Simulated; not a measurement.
# Ba4Cu4P4F4, PBE +U: a self-consistent calculation at fixed positions

Program: an electronic-structure code (development build), plane waves with its own PAW datasets. The cell is a known structure type with other elements put in, at an estimated volume. It was generated, and needn't be a real material.

## Input

Lengths are in Å, energies in eV and positions fractional. Keys for the starting density, mixing and convergence are left out.

```yaml
crystal:
  lattice:
    - [4.1216497, 4.1216497, 0.0]
    - [4.1216497, -4.1216497, 0.0]
    - [0.0, 0.0, 9.37849388]
  atoms:
    - { symbol: Ba, position: [0.25, 0.0, 0.33177] }
    - { symbol: Ba, position: [0.75, 0.5, 0.33177] }
    - { symbol: Ba, position: [0.25, 0.5, 0.66823] }
    - { symbol: Ba, position: [0.75, 0.0, 0.66823] }
    - { symbol: Cu, position: [0.0, 0.25, 0.0] }
    - { symbol: Cu, position: [0.5, 0.75, 0.0] }
    - { symbol: Cu, position: [0.0, 0.75, 0.0] }
    - { symbol: Cu, position: [0.5, 0.25, 0.0] }
    - { symbol: P, position: [0.25, 0.5, 0.1491] }
    - { symbol: P, position: [0.75, 0.0, 0.1491] }
    - { symbol: P, position: [0.25, 0.0, 0.8509] }
    - { symbol: P, position: [0.75, 0.5, 0.8509] }
    - { symbol: F, position: [0.0, 0.25, 0.5] }
    - { symbol: F, position: [0.5, 0.75, 0.5] }
    - { symbol: F, position: [0.0, 0.75, 0.5] }
    - { symbol: F, position: [0.5, 0.25, 0.5] }
kpoints:
  mp_grid: { grid: [3, 3, 2], shift: [0.5, 0.5, 0.0] }
magnetization:
  spin_polarized: true
scf:
  occupations: { method: fermi_dirac }
hamiltonian:
  pseudopotentials: { kind: paw }
  xc: pbe
  hubbard:
    projectors: all-electron-ortho-atomic
    sites: [{ species: Cu, l: d, u_eff: 6.3 }]
basis:
  ecutwfc: 420
```

## Result

- Free energy: -56568.7018 eV per cell, -3535.5439 eV per atom (its zero depends on the PAW datasets)
- Energy extrapolated to zero smearing: -56568.5015 eV per cell
- Valence electrons: 164
- k-points at the start of the run: 6
- Spin: collinear, with every site's spin moment under 0.01 μB

Electrons near each atom are the smooth valence density's integral over a sphere (radii in Å: Ba 1.40, Cu 1.40, P 1.39, F 0.96). The spheres may overlap, only waves up to 11 Å⁻¹ are summed, and the values aren't ionic charges.

| Atom | Electrons |
|---|---|
| Ba 1 | 7.42 |
| Ba 2 | 7.42 |
| Ba 3 | 7.42 |
| Ba 4 | 7.42 |
| Cu 5 | 18.50 |
| Cu 6 | 18.50 |
| Cu 7 | 18.50 |
| Cu 8 | 18.50 |
| P 9 | 4.41 |
| P 10 | 4.41 |
| P 11 | 4.41 |
| P 12 | 4.41 |
| F 13 | 6.72 |
| F 14 | 6.72 |
| F 15 | 6.72 |
| F 16 | 6.72 |

Long-wave Fourier components of the smooth valence density, as its integral over the cell times exp(-iG·r), in electrons:

| h k l | d, Å | Re | Im |
|---|---|---|---|
| 0 0 1 | 9.379 | 39.9 | 0.00 |
| 0 0 2 | 4.689 | 76.4 | 0.00 |
| 1 1 1 | 3.773 | -8.39 | 0.00 |
| 1 1 -1 | 3.773 | 8.39 | 0.00 |
| 1 -1 1 | 3.773 | -8.39 | 0.00 |
| 1 -1 -1 | 3.773 | 8.39 | 0.00 |
| 0 0 3 | 3.126 | 44.1 | 0.00 |
| 1 1 2 | 3.096 | 19.6 | 0.00 |
| 1 1 -2 | 3.096 | -19.6 | 0.00 |
| 1 -1 2 | 3.096 | 19.6 | 0.00 |
| 1 -1 -2 | 3.096 | -19.6 | 0.00 |
| 0 2 0 | 2.914 | -59.7 | 0.00 |
| 2 0 0 | 2.914 | 59.7 | 0.00 |
| 0 2 1 | 2.783 | -37.5 | 0.00 |

This state isn't known to be the ground state.
